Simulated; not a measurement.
# CaF6Ti, r2SCAN: a self-consistent calculation at fixed positions

Program: an electronic-structure code (development build), plane waves with its own PAW datasets. The cell is strained, with displaced atoms. It was generated, and needn't be a real material.

## Input

Lengths are in Å, energies in eV and positions fractional. Keys for the starting density, mixing and convergence are left out.

```yaml
crystal:
  lattice:
    - [2.867381, 1.728428, 4.705785]
    - [-3.0115, 1.718447, 4.797568]
    - [-2.948084, -5.172533, 0.044909]
  atoms:
    - { symbol: Ca, position: [0.025388, 0.467858, 0.493608] }
    - { symbol: F, position: [0.459805, 0.691928, 0.221211] }
    - { symbol: F, position: [0.968072, 0.243178, 0.717521] }
    - { symbol: F, position: [0.956961, 0.225139, 0.26305] }
    - { symbol: F, position: [0.519065, 0.282145, 0.726879] }
    - { symbol: F, position: [0.061493, 0.737377, 0.769554] }
    - { symbol: F, position: [0.052835, 0.752392, 0.309173] }
    - { symbol: Ti, position: [0.966572, 0.013255, 0.003956] }
kpoints:
  mp_grid: { grid: [5, 4, 4], shift: [0.5, 0.0, 0.0] }
magnetization:
  spin_polarized: false
scf:
  occupations: { method: cold, width: 0.0579 }
hamiltonian:
  pseudopotentials: { kind: paw }
  xc: r2scan
basis:
  ecutwfc: 500
```

## Result

- Free energy: -9194.6988 eV per cell, -1149.3374 eV per atom (its zero depends on the PAW datasets)
- Energy extrapolated to zero smearing: -9194.6988 eV per cell
- Valence electrons: 64
- k-points at the start of the run: 42
- Spin: not polarised

Electrons near each atom are the smooth valence density's integral over a sphere (radii in Å: Ca 1.40, F 0.96, Ti 1.40). The spheres may overlap, only waves up to 11 Å⁻¹ are summed, and the values aren't ionic charges.

| Atom | Electrons |
|---|---|
| Ca 1 | 8.88 |
| F 2 | 6.68 |
| F 3 | 6.70 |
| F 4 | 6.74 |
| F 5 | 6.76 |
| F 6 | 6.67 |
| F 7 | 6.71 |
| Ti 8 | 10.82 |

Long-wave Fourier components of the smooth valence density, as its integral over the cell times exp(-iG·r), in electrons:

| h k l | d, Å | Re | Im |
|---|---|---|---|
| 0 0 1 | 4.857 | -1.65 | -0.17 |
| 0 1 0 | 4.845 | -1.09 | -2.36 |
| 1 0 -1 | 4.774 | -0.62 | 2.97 |
| 1 1 0 | 4.750 | 15.8 | 1.73 |
| 0 1 1 | 4.210 | 26.2 | 2.64 |
| 1 1 -1 | 4.184 | 25.7 | 2.64 |
| 1 0 0 | 4.095 | 26.7 | -1.67 |
| 1 0 -2 | 2.976 | 1.71 | -4.95 |
| 0 1 -1 | 2.968 | 1.93 | 2.71 |
| 1 2 0 | 2.959 | -0.13 | 2.09 |
| 1 -1 -1 | 2.938 | 1.33 | 2.69 |
| 1 1 1 | 2.932 | 2.20 | -2.60 |
| 2 1 -1 | 2.887 | 1.16 | 2.35 |
| 1 1 -2 | 2.542 | -3.31 | 1.48 |

This state isn't known to be the ground state.
